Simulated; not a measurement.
# O6Tl6F2C2, PBE: a self-consistent calculation at fixed positions

Program: an electronic-structure code (development build), plane waves with its own PAW datasets. The cell is strained, with displaced atoms. It was generated, and needn't be a real material.

## Input

Lengths are in Å, energies in eV and positions fractional. Keys for the starting density, mixing and convergence are left out.

```yaml
crystal:
  lattice:
    - [3.890504, 6.769553, 0.127128]
    - [-3.433387, 6.560766, 0.283792]
    - [-0.126603, 0.195405, 5.878829]
  atoms:
    - { symbol: O, position: [0.686816, 0.503056, 0.225986] }
    - { symbol: O, position: [0.312215, 0.494586, 0.756129] }
    - { symbol: O, position: [0.80987, 0.167599, 0.253202] }
    - { symbol: O, position: [0.191363, 0.824799, 0.766053] }
    - { symbol: O, position: [0.0117, 0.308815, 0.256777] }
    - { symbol: O, position: [0.994946, 0.685843, 0.756019] }
    - { symbol: Tl, position: [0.246299, 0.903784, 0.244373] }
    - { symbol: Tl, position: [0.758366, 0.101299, 0.743083] }
    - { symbol: Tl, position: [0.84742, 0.744686, 0.26156] }
    - { symbol: Tl, position: [0.162288, 0.25504, 0.760763] }
    - { symbol: F, position: [0.500757, 0.978962, 0.013899] }
    - { symbol: F, position: [0.505108, 0.990881, 0.50451] }
    - { symbol: C, position: [0.846266, 0.314334, 0.267226] }
    - { symbol: C, position: [0.175696, 0.670479, 0.766726] }
    - { symbol: Tl, position: [0.414707, 0.337059, 0.25687] }
    - { symbol: Tl, position: [0.59219, 0.651313, 0.752793] }
kpoints:
  mp_grid: { grid: [3, 3, 3], shift: [0.5, 0.5, 0.0] }
magnetization:
  spin_polarized: false
scf:
  occupations: { method: fermi_dirac }
  lower_state_search: "off"
hamiltonian:
  pseudopotentials: { kind: paw }
  xc: pbe
basis:
  ecutwfc: 420
```

## Result

- Free energy: -74186.4505 eV per cell, -4636.6532 eV per atom (its zero depends on the PAW datasets)
- Energy extrapolated to zero smearing: -74186.4505 eV per cell
- Valence electrons: 136
- k-points at the start of the run: 14
- Spin: not polarised

Electrons near each atom are the smooth valence density's integral over a sphere (radii in Å: O 0.95, Tl 1.40, F 0.96, C 1.06). The spheres may overlap, only waves up to 11 Å⁻¹ are summed, and the values aren't ionic charges.

| Atom | Electrons |
|---|---|
| O 1 | 5.92 |
| O 2 | 6.15 |
| O 3 | 5.94 |
| O 4 | 6.04 |
| O 5 | 5.94 |
| O 6 | 5.83 |
| Tl 7 | 11.15 |
| Tl 8 | 11.14 |
| Tl 9 | 11.14 |
| Tl 10 | 11.14 |
| F 11 | 6.63 |
| F 12 | 6.64 |
| C 13 | 6.11 |
| C 14 | 6.63 |
| Tl 15 | 11.13 |
| Tl 16 | 11.14 |

Long-wave Fourier components of the smooth valence density, as its integral over the cell times exp(-iG·r), in electrons:

| h k l | d, Å | Re | Im |
|---|---|---|---|
| 1 1 0 | 6.645 | -3.91 | -0.67 |
| 1 0 0 | 6.586 | -4.65 | -0.18 |
| 0 1 0 | 6.234 | 5.18 | 0.48 |
| 0 0 1 | 5.865 | 1.05 | -0.34 |
| 1 1 1 | 4.549 | -8.36 | -1.40 |
| 0 1 1 | 4.430 | -10.6 | -0.24 |
| 1 0 -1 | 4.399 | -10.9 | -2.27 |
| 1 0 1 | 4.361 | 10.6 | -2.17 |
| 1 1 -1 | 4.260 | 10.0 | -3.02 |
| 0 1 -1 | 4.130 | 8.86 | 3.28 |
| 2 1 0 | 3.902 | 2.19 | 2.07 |
| 1 2 0 | 3.684 | 0.21 | -1.87 |
| 1 -1 0 | 3.653 | -2.85 | 0.76 |
| 2 2 0 | 3.322 | -6.33 | 1.44 |

This state isn't known to be the ground state.
